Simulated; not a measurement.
# AgTi, RPBE: a self-consistent calculation at fixed positions

Program: an electronic-structure code (development build), plane waves with its own PAW datasets. The cell is strained, with displaced atoms. It was generated, and needn't be a real material.

## Input

Lengths are in Å, energies in eV and positions fractional. Keys for the starting density, mixing and convergence are left out.

```yaml
crystal:
  lattice:
    - [2.88234, 0.001391, -0.003681]
    - [0.001391, 2.892646, 0.002901]
    - [-0.005171, 0.004076, 4.005906]
  atoms:
    - { symbol: Ag, position: [0.996551, 0.015747, 0.009788] }
    - { symbol: Ti, position: [0.475617, 0.488265, 0.507498] }
kpoints:
  mp_grid: { grid: [6, 6, 5], shift: [0.5, 0.5, 0.0] }
magnetization:
  spin_polarized: false
scf:
  occupations: { method: fermi_dirac, width: 0.0579 }
  lower_state_search: "off"
hamiltonian:
  pseudopotentials: { kind: paw }
  xc: rpbe
basis:
  ecutwfc: 420
```

## Result

- Free energy: -10102.2387 eV per cell, -5051.1194 eV per atom (its zero depends on the PAW datasets)
- Energy extrapolated to zero smearing: -10102.2113 eV per cell
- Valence electrons: 31
- k-points at the start of the run: 90
- Spin: not polarised

Electrons near each atom are the smooth valence density's integral over a sphere (radii in Å: Ag 1.40, Ti 1.40). The spheres may overlap, only waves up to 11 Å⁻¹ are summed, and the values aren't ionic charges.

| Atom | Electrons |
|---|---|
| Ag 1 | 18.30 |
| Ti 2 | 10.85 |

Long-wave Fourier components of the smooth valence density, as its integral over the cell times exp(-iG·r), in electrons:

| h k l | d, Å | Re | Im |
|---|---|---|---|
| 0 0 1 | 4.006 | 6.03 | -0.50 |
| 0 1 0 | 2.893 | 5.23 | -1.74 |
| 1 0 0 | 2.882 | 5.34 | -0.81 |
| 0 1 1 | 2.347 | 15.7 | -1.46 |
| 0 1 -1 | 2.343 | 15.8 | 0.32 |
| 1 0 -1 | 2.342 | 15.7 | 1.99 |
| 1 0 1 | 2.337 | 15.8 | 0.21 |
| 1 1 0 | 2.043 | 13.3 | 0.44 |
| 1 -1 0 | 2.041 | 13.4 | 1.42 |
| 0 0 2 | 2.003 | 13.2 | -1.48 |
| 1 -1 -1 | 1.821 | 2.86 | 0.77 |
| 1 1 -1 | 1.820 | 3.10 | -1.27 |
| 1 1 1 | 1.819 | 2.94 | -1.75 |
| 1 -1 1 | 1.816 | 2.93 | 0.29 |

This state isn't known to be the ground state.
